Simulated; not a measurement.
# Ho2Si4Cr4, PBE +U: a self-consistent calculation at fixed positions

Program: an electronic-structure code (development build), plane waves with its own PAW datasets. The cell is a known structure type with other elements put in, at an estimated volume. It was generated, and needn't be a real material.

## Input

Lengths are in Å, energies in eV and positions fractional. Keys for the starting density, mixing and convergence are left out.

```yaml
crystal:
  lattice:
    - [0.0, 3.91972872, 0.0]
    - [3.91972872, 0.0, 0.0]
    - [3.91972771, 3.91972771, -10.45260992]
  atoms:
    - { symbol: Ho, position: [0.0, 0.0, 0.0], spin: 4.0 }
    - { symbol: Ho, position: [0.0, 0.0, 0.5], spin: -4.0 }
    - { symbol: Si, position: [0.372, 0.372, 0.128], spin: 0.0 }
    - { symbol: Si, position: [0.372, 0.372, 0.628], spin: 0.0 }
    - { symbol: Si, position: [0.628, 0.628, 0.372], spin: 0.0 }
    - { symbol: Si, position: [0.628, 0.628, 0.872], spin: 0.0 }
    - { symbol: Cr, position: [0.75, 0.25, 0.25], spin: 3.0 }
    - { symbol: Cr, position: [0.75, 0.25, 0.75], spin: -3.0 }
    - { symbol: Cr, position: [0.25, 0.75, 0.25], spin: 3.0 }
    - { symbol: Cr, position: [0.25, 0.75, 0.75], spin: -3.0 }
kpoints:
  mp_grid: { grid: [5, 5, 2], shift: [0.5, 0.5, 0.5] }
magnetization:
  spin_polarized: true
scf:
  occupations: { method: fermi_dirac, width: 0.0234 }
hamiltonian:
  pseudopotentials: { kind: paw }
  xc: pbe
  hubbard:
    projectors: all-electron-ortho-atomic
    sites:
      - { species: Cr, l: d, u_eff: 2.41 }
      - { species: Ho, l: f, u_eff: 2.98 }
basis:
  ecutwfc: 420
```

## Result

- Free energy: -38687.5322 eV per cell, -3868.7532 eV per atom (its zero depends on the PAW datasets)
- Energy extrapolated to zero smearing: -38687.5279 eV per cell
- Valence electrons: 114
- k-points at the start of the run: 25 (the crystal's symmetry wasn't imposed)
- Spin: collinear
- Total spin moment of the cell: about 0.0 μB

Electrons near each atom are the smooth valence density's integral over a sphere (radii in Å: Ho 1.40, Si 1.40, Cr 1.40). The spheres may overlap, only waves up to 11 Å⁻¹ are summed, and the values aren't ionic charges. The spin moments are the program's own, from other spheres that don't overlap.

| Atom | Electrons | Spin moment, μB |
|---|---|---|
| Ho 1 | 18.80 | 3.99 |
| Ho 2 | 18.80 | -3.99 |
| Si 3 | 3.86 | -0.01 |
| Si 4 | 3.86 | 0.01 |
| Si 5 | 3.86 | 0.01 |
| Si 6 | 3.86 | -0.01 |
| Cr 7 | 13.78 | 2.79 |
| Cr 8 | 13.77 | 2.81 |
| Cr 9 | 13.77 | -2.81 |
| Cr 10 | 13.78 | -2.79 |

Long-wave Fourier components of the smooth valence density, as its integral over the cell times exp(-iG·r), in electrons:

| h k l | d, Å | Re | Im |
|---|---|---|---|
| 0 0 2 | 5.226 | -13.6 | -0.01 |
| 0 1 0 | 3.670 | 25.5 | 0.00 |
| 1 0 0 | 3.670 | 25.5 | 0.01 |
| 0 1 2 | 3.670 | 25.5 | -0.01 |
| 1 0 2 | 3.670 | 25.5 | -0.01 |
| 1 -1 0 | 2.772 | -6.97 | 0.00 |
| 1 1 2 | 2.772 | -6.96 | 0.00 |
| 0 0 4 | 2.613 | 55.3 | -0.01 |
| 0 1 -2 | 2.604 | 26.1 | 0.01 |
| 1 0 -2 | 2.604 | 26.1 | 0.01 |
| 0 1 4 | 2.604 | 26.1 | -0.02 |
| 1 0 4 | 2.604 | 26.1 | -0.01 |
| 1 1 0 | 2.449 | 54.8 | 0.01 |
| 1 -1 2 | 2.449 | 54.8 | -0.01 |

This state isn't known to be the ground state. An open f shell has many self-consistent states, and a run often ends in a higher one.
